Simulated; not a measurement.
# Pr2Fe2O2As2, r2SCAN: a self-consistent calculation at fixed positions

Program: an electronic-structure code (development build), plane waves with its own PAW datasets. The cell matches entry 1521789 of the Crystallography Open Database, at 0.987 times its volume per atom.

## Input

Lengths are in Å, energies in eV and positions fractional. Keys for the starting density, mixing and convergence are left out.

```yaml
crystal:
  lattice:
    - [3.967907, 0.0, 0.0]
    - [0.0, 3.967907, 0.0]
    - [0.0, 0.0, 8.558133]
  atoms:
    - { symbol: Pr, position: [0.25, 0.25, 0.1399] }
    - { symbol: Pr, position: [0.75, 0.75, 0.8601] }
    - { symbol: Fe, position: [0.75, 0.25, 0.5] }
    - { symbol: Fe, position: [0.25, 0.75, 0.5] }
    - { symbol: O, position: [0.75, 0.25, 0.0] }
    - { symbol: O, position: [0.25, 0.75, 0.0] }
    - { symbol: As, position: [0.25, 0.25, 0.6565] }
    - { symbol: As, position: [0.75, 0.75, 0.3435] }
kpoints:
  mp_grid: { grid: [5, 5, 2], shift: [0.5, 0.5, 0.5] }
magnetization:
  spin_polarized: false
scf:
  occupations: { method: fermi_dirac }
  lower_state_search: standard
hamiltonian:
  pseudopotentials: { kind: paw }
  xc: r2scan
basis:
  ecutwfc: 500
```

## Result

- Free energy: -33742.0857 eV per cell, -4217.7607 eV per atom (its zero depends on the PAW datasets)
- Energy extrapolated to zero smearing: -33741.7335 eV per cell
- Valence electrons: 100
- k-points at the start of the run: 25 (the crystal's symmetry wasn't imposed)
- Spin: not polarised

Electrons near each atom are the smooth valence density's integral over a sphere (radii in Å: Pr 1.40, Fe 1.40, O 0.95, As 1.40). The spheres may overlap, only waves up to 11 Å⁻¹ are summed, and the values aren't ionic charges.

| Atom | Electrons |
|---|---|
| Pr 1 | 10.46 |
| Pr 2 | 10.46 |
| Fe 3 | 15.85 |
| Fe 4 | 15.85 |
| O 5 | 5.75 |
| O 6 | 5.75 |
| As 7 | 14.38 |
| As 8 | 14.38 |

Long-wave Fourier components of the smooth valence density, as its integral over the cell times exp(-iG·r), in electrons:

| h k l | d, Å | Re | Im |
|---|---|---|---|
| 0 0 1 | 8.558 | -20.0 | 0.00 |
| 0 0 2 | 4.279 | 25.0 | 0.00 |
| 0 1 1 | 3.600 | 7.94 | 0.00 |
| 0 1 -1 | 3.600 | -7.93 | 0.00 |
| 1 0 1 | 3.600 | 7.94 | 0.00 |
| 1 0 -1 | 3.600 | -7.93 | 0.00 |
| 0 1 2 | 2.909 | -28.7 | 0.00 |
| 0 1 -2 | 2.909 | 28.7 | 0.00 |
| 1 0 2 | 2.909 | -28.7 | 0.00 |
| 1 0 -2 | 2.909 | 28.7 | 0.00 |
| 0 0 3 | 2.853 | -3.38 | 0.00 |
| 1 1 0 | 2.806 | 1.37 | 0.00 |
| 1 -1 0 | 2.806 | -1.37 | 0.00 |
| 1 1 1 | 2.666 | -8.61 | 0.00 |

This state isn't known to be the ground state.
